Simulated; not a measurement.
# Rh2As2, BLYP with spin-orbit coupling: a self-consistent calculation at fixed positions

Program: an electronic-structure code (development build), plane waves with its own PAW datasets. The cell is a known structure type with other elements put in, at an estimated volume. It was generated, and needn't be a real material.

## Input

Lengths are in Å, energies in eV and positions fractional. Keys for the starting density, mixing and convergence are left out.

```yaml
crystal:
  lattice:
    - [1.857495, 3.217272, 0.0]
    - [-1.857495, 3.217272, 0.0]
    - [0.0, 0.0, 5.166126]
  atoms:
    - { symbol: Rh, position: [0.0, 0.0, 0.0] }
    - { symbol: Rh, position: [0.0, 0.0, 0.5] }
    - { symbol: As, position: [0.33333, 0.33334, 0.25] }
    - { symbol: As, position: [0.66666, 0.66667, 0.75] }
kpoints:
  mp_grid: { grid: [6, 6, 4], shift: [0.0, 0.0, 0.0] }
magnetization:
  noncollinear: true
  spin_orbit: true
scf:
  occupations: { method: fermi_dirac }
hamiltonian:
  pseudopotentials: { kind: paw_fr }
  xc: blyp
basis:
  ecutwfc: 420
```

## Result

- Free energy: -22572.2641 eV per cell, -5643.0660 eV per atom (its zero depends on the PAW datasets)
- Energy extrapolated to zero smearing: -22572.2277 eV per cell
- Valence electrons: 64
- k-points at the start of the run: 21
- Spin: spinor wavefunctions, with every site's spin moment under 0.01 μB

Electrons near each atom are the smooth valence density's integral over a sphere (radii in Å: Rh 1.40, As 1.40). The spheres may overlap, only waves up to 11 Å⁻¹ are summed, and the values aren't ionic charges.

| Atom | Electrons |
|---|---|
| Rh 1 | 16.69 |
| Rh 2 | 16.69 |
| As 3 | 14.41 |
| As 4 | 14.41 |

Long-wave Fourier components of the smooth valence density, as the integral over the cell of the density times exp(-iG·r), in electrons:

| h k l | d, Å | Re | Im |
|---|---|---|---|
| 1 1 0 | 3.217 | 12.2 | 0.00 |
| 0 1 0 | 3.217 | 12.2 | 0.00 |
| 1 0 0 | 3.217 | 12.2 | 0.00 |
| 0 1 1 | 2.731 | -16.3 | 0.00 |
| 0 1 -1 | 2.731 | 16.3 | 0.00 |
| 1 0 1 | 2.731 | -16.3 | 0.00 |
| 1 0 -1 | 2.731 | 16.3 | 0.00 |
| 1 1 1 | 2.731 | 16.3 | 0.00 |
| 1 1 -1 | 2.731 | -16.3 | 0.00 |
| 0 0 2 | 2.583 | 0.68 | 0.00 |
| 1 1 2 | 2.014 | 20.7 | 0.00 |
| 1 1 -2 | 2.014 | 20.7 | 0.00 |
| 0 1 2 | 2.014 | 20.7 | 0.00 |
| 0 1 -2 | 2.014 | 20.7 | 0.00 |

This state isn't known to be the ground state.
